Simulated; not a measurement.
# Ag3Sb3Au3, a composed functional: a self-consistent calculation at fixed positions

Program: an electronic-structure code (development build), plane waves with its own PAW datasets. The cell is a known structure type with other elements put in, at an estimated volume, with no exact symmetry. It was generated, and needn't be a real material.

## Input

Lengths are in Å, energies in eV and positions fractional. Keys for the starting density, mixing and convergence are left out.

```yaml
crystal:
  lattice:
    - [3.76212045, 6.28354188, 0.02713194]
    - [-3.56986139, 6.17254149, 0.01188064]
    - [0.00899454, 0.01328356, 4.50822439]
  atoms:
    - { symbol: Ag, position: [0.18108, 0.824777, 0.552523] }
    - { symbol: Ag, position: [0.725151, 0.005154, 0.506879] }
    - { symbol: Ag, position: [0.007049, 0.266698, 0.486154] }
    - { symbol: Sb, position: [0.966141, 0.975032, 0.004379] }
    - { symbol: Sb, position: [0.364577, 0.312932, 0.455403] }
    - { symbol: Sb, position: [0.703363, 0.626056, 0.471886] }
    - { symbol: Au, position: [0.598263, 0.436657, 0.043319] }
    - { symbol: Au, position: [0.407325, 0.001678, 0.912692] }
    - { symbol: Au, position: [0.99505, 0.568396, 0.01901] }
kpoints:
  mp_grid: { grid: [3, 3, 4], shift: [0.0, 0.0, 0.0] }
magnetization:
  spin_polarized: false
scf:
  occupations: { method: fermi_dirac }
  lower_state_search: "off"
hamiltonian:
  pseudopotentials: { kind: paw }
  xc: { exchange: { rpbe: 0.28, pbe: 0.72 }, correlation: lyp }
basis:
  ecutwfc: 420
```

## Result

- Free energy: -81631.4148 eV per cell, -9070.1572 eV per atom (its zero depends on the PAW datasets)
- Energy extrapolated to zero smearing: -81631.3358 eV per cell
- Valence electrons: 159
- k-points at the start of the run: 19
- Spin: not polarised

Electrons near each atom are the smooth valence density's integral over a sphere (radii in Å: Ag 1.40, Sb 1.40, Au 1.40). The spheres may overlap, only waves up to 11 Å⁻¹ are summed, and the values aren't ionic charges.

| Atom | Electrons |
|---|---|
| Ag 1 | 18.13 |
| Ag 2 | 18.22 |
| Ag 3 | 18.18 |
| Sb 4 | 13.20 |
| Sb 5 | 13.09 |
| Sb 6 | 13.17 |
| Au 7 | 17.77 |
| Au 8 | 17.70 |
| Au 9 | 17.78 |

Long-wave Fourier components of the smooth valence density, as its integral over the cell times exp(-iG·r), in electrons:

| h k l | d, Å | Re | Im |
|---|---|---|---|
| 1 0 0 | 6.402 | 11.0 | 7.03 |
| 0 1 0 | 6.234 | 7.74 | -2.71 |
| 1 1 0 | 6.226 | -0.66 | -1.88 |
| 0 0 1 | 4.508 | -14.1 | 0.91 |
| 1 0 1 | 3.697 | 4.19 | -1.55 |
| 1 0 -1 | 3.675 | -14.5 | 2.16 |
| 1 -1 0 | 3.665 | 0.25 | -15.7 |
| 1 1 1 | 3.662 | 2.76 | -1.27 |
| 2 1 0 | 3.660 | 1.21 | -2.78 |
| 0 1 -1 | 3.654 | -3.31 | -10.4 |
| 0 1 1 | 3.652 | -17.9 | 23.4 |
| 1 1 -1 | 3.641 | -3.39 | 1.70 |
| 1 2 0 | 3.565 | 4.86 | 18.9 |
| 2 0 0 | 3.201 | 12.9 | -6.90 |

This state isn't known to be the ground state.
